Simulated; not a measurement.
# AsSc, PBE: a self-consistent calculation at fixed positions

Program: an electronic-structure code (development build), plane waves with its own PAW datasets. The cell is a known structure type with other elements put in, then strained and with its atoms displaced. It was generated, and needn't be a real material.

## Input

Lengths are in Å, energies in eV and positions fractional. Keys for the starting density, mixing and convergence are left out.

```yaml
crystal:
  lattice:
    - [-0.007355, 2.801419, 2.801433]
    - [2.800416, -0.002095, 2.796173]
    - [2.799483, 2.795225, -0.001162]
  atoms:
    - { symbol: As, position: [0.486246, 0.498014, 0.513563] }
    - { symbol: Sc, position: [0.999049, 0.992536, 0.011575] }
kpoints:
  mp_grid: { grid: [6, 6, 6], shift: [0.5, 0.5, 0.5] }
magnetization:
  spin_polarized: false
scf:
  occupations: { method: fermi_dirac }
  lower_state_search: "off"
hamiltonian:
  pseudopotentials: { kind: paw }
  xc: pbe
basis:
  ecutwfc: 420
```

## Result

- Free energy: -6994.6625 eV per cell, -3497.3313 eV per atom (its zero depends on the PAW datasets)
- Energy extrapolated to zero smearing: -6994.6566 eV per cell
- Valence electrons: 26
- k-points at the start of the run: 108
- Spin: not polarised

Electrons near each atom are the smooth valence density's integral over a sphere (radii in Å: As 1.40, Sc 1.40). The spheres may overlap, only waves up to 11 Å⁻¹ are summed, and the values aren't ionic charges.

| Atom | Electrons |
|---|---|
| As 1 | 14.18 |
| Sc 2 | 9.45 |

Long-wave Fourier components of the smooth valence density, as its integral over the cell times exp(-iG·r), in electrons:

| h k l | d, Å | Re | Im |
|---|---|---|---|
| 1 0 0 | 3.241 | -3.91 | -0.89 |
| 0 1 0 | 3.233 | -3.96 | 0.18 |
| 0 0 1 | 3.232 | -3.93 | 0.42 |
| 1 1 1 | 3.230 | -3.94 | -0.28 |
| 0 1 1 | 2.804 | 15.5 | -0.85 |
| 1 1 0 | 2.799 | 15.4 | 1.26 |
| 1 0 1 | 2.799 | 15.5 | -0.38 |
| 1 -1 0 | 1.984 | 11.1 | 0.36 |
| 1 0 -1 | 1.983 | 11.0 | 1.52 |
| 2 1 1 | 1.981 | 11.0 | 0.65 |
| 1 2 1 | 1.979 | 11.0 | 0.29 |
| 1 1 2 | 1.978 | 11.0 | -0.87 |
| 0 1 -1 | 1.978 | 11.0 | 1.16 |
| 1 -1 -1 | 1.693 | -2.67 | -0.84 |

This state isn't known to be the ground state.
